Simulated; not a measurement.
# SeB, r2SCAN: a self-consistent calculation at fixed positions

Program: an electronic-structure code (development build), plane waves with its own PAW datasets. The cell is a known structure type with other elements put in, at an estimated volume. It was generated, and needn't be a real material.

## Input

Lengths are in Å, energies in eV and positions fractional. Keys for the starting density, mixing and convergence are left out.

```yaml
crystal:
  lattice:
    - [0.0, 2.492051, 2.492051]
    - [2.492051, 0.0, 2.492051]
    - [2.492051, 2.492051, 0.0]
  atoms:
    - { symbol: Se, position: [0.5, 0.5, 0.5] }
    - { symbol: B, position: [0.0, 0.0, 0.0] }
kpoints:
  mp_grid: { grid: [6, 6, 6], shift: [0.0, 0.0, 0.0] }
magnetization:
  spin_polarized: false
scf:
  occupations: { method: cold, width: 0.0137 }
  lower_state_search: "off"
hamiltonian:
  pseudopotentials: { kind: paw }
  xc: r2scan
basis:
  ecutwfc: 500
```

## Result

- Free energy: -5632.4514 eV per cell, -2816.2257 eV per atom (its zero depends on the PAW datasets)
- Energy extrapolated to zero smearing: -5632.4514 eV per cell
- Valence electrons: 19
- k-points at the start of the run: 16
- Spin: not polarised

Electrons near each atom are the smooth valence density's integral over a sphere (radii in Å: Se 1.40, B 1.15). The spheres may overlap, only waves up to 11 Å⁻¹ are summed, and the values aren't ionic charges.

| Atom | Electrons |
|---|---|
| Se 1 | 14.99 |
| B 2 | 2.24 |

Long-wave Fourier components of the smooth valence density, as its integral over the cell times exp(-iG·r), in electrons:

| h k l | d, Å | Re | Im |
|---|---|---|---|
| 0 0 1 | 2.878 | -9.40 | 0.00 |
| 0 1 0 | 2.878 | -9.40 | 0.00 |
| 1 0 0 | 2.878 | -9.40 | 0.00 |
| 1 1 1 | 2.878 | -9.40 | 0.00 |
| 0 1 1 | 2.492 | 10.3 | 0.00 |
| 1 0 1 | 2.492 | 10.3 | 0.00 |
| 1 1 0 | 2.492 | 10.3 | 0.00 |
| 0 1 -1 | 1.762 | 6.95 | 0.00 |
| 1 0 -1 | 1.762 | 6.95 | 0.00 |
| 1 1 2 | 1.762 | 6.95 | 0.00 |
| 1 2 1 | 1.762 | 6.95 | 0.00 |
| 1 -1 0 | 1.762 | 6.95 | 0.00 |
| 2 1 1 | 1.762 | 6.95 | 0.00 |
| 0 1 2 | 1.503 | -5.62 | 0.00 |

This state isn't known to be the ground state.
